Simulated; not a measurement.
# I3CsGe, r2SCAN: a self-consistent calculation at fixed positions

Program: an electronic-structure code (development build), plane waves with its own PAW datasets. The cell matches entry 4123710 of the Crystallography Open Database, at 1.020 times its volume per atom.

## Input

Lengths are in Å, energies in eV and positions fractional. Keys for the starting density, mixing and convergence are left out.

```yaml
crystal:
  lattice:
    - [4.206571, 2.42866, 3.559848]
    - [-4.206571, 2.42866, 3.559848]
    - [0.0, -4.857331, 3.559848]
  atoms:
    - { symbol: I, position: [0.50693, 0.99874, 0.50693] }
    - { symbol: I, position: [0.50693, 0.50693, 0.99874] }
    - { symbol: I, position: [0.99874, 0.50693, 0.50693] }
    - { symbol: Cs, position: [0.01, 0.01, 0.01] }
    - { symbol: Ge, position: [0.53943, 0.53943, 0.53943] }
kpoints:
  mp_grid: { grid: [3, 3, 3], shift: [0.5, 0.5, 0.5] }
magnetization:
  spin_polarized: false
scf:
  occupations: { method: gaussian, width: 0.0378 }
  lower_state_search: "off"
hamiltonian:
  pseudopotentials: { kind: paw }
  xc: r2scan
basis:
  ecutwfc: 500
```

## Result

- Free energy: -32577.4347 eV per cell, -6515.4869 eV per atom (its zero depends on the PAW datasets)
- Energy extrapolated to zero smearing: -32577.4347 eV per cell
- Valence electrons: 74
- k-points at the start of the run: 6
- Spin: not polarised

Electrons near each atom are the smooth valence density's integral over a sphere (radii in Å: I 1.40, Cs 1.40, Ge 1.40). The spheres may overlap, only waves up to 11 Å⁻¹ are summed, and the values aren't ionic charges.

| Atom | Electrons |
|---|---|
| I 1 | 15.11 |
| I 2 | 15.11 |
| I 3 | 15.11 |
| Cs 4 | 6.65 |
| Ge 5 | 12.53 |

Long-wave Fourier components of the smooth valence density, as its integral over the cell times exp(-iG·r), in electrons:

| h k l | d, Å | Re | Im |
|---|---|---|---|
| 0 0 1 | 6.019 | -20.2 | 4.01 |
| 0 1 0 | 6.019 | -20.2 | 4.01 |
| 1 0 0 | 6.019 | -20.2 | 4.01 |
| 0 1 1 | 4.307 | 1.84 | -6.18 |
| 1 0 1 | 4.307 | 1.84 | -6.18 |
| 1 1 0 | 4.307 | 1.84 | -6.18 |
| 0 1 -1 | 4.207 | 3.20 | 0.00 |
| 1 0 -1 | 4.207 | 3.20 | 0.00 |
| 1 -1 0 | 4.207 | 3.20 | 0.00 |
| 1 1 1 | 3.560 | 30.8 | 3.57 |
| 1 1 -1 | 3.448 | 27.7 | 1.39 |
| 1 -1 1 | 3.448 | 27.7 | 1.39 |
| 1 -1 -1 | 3.448 | 27.7 | -1.39 |
| 0 0 2 | 3.009 | 41.8 | -6.48 |

This state isn't known to be the ground state.
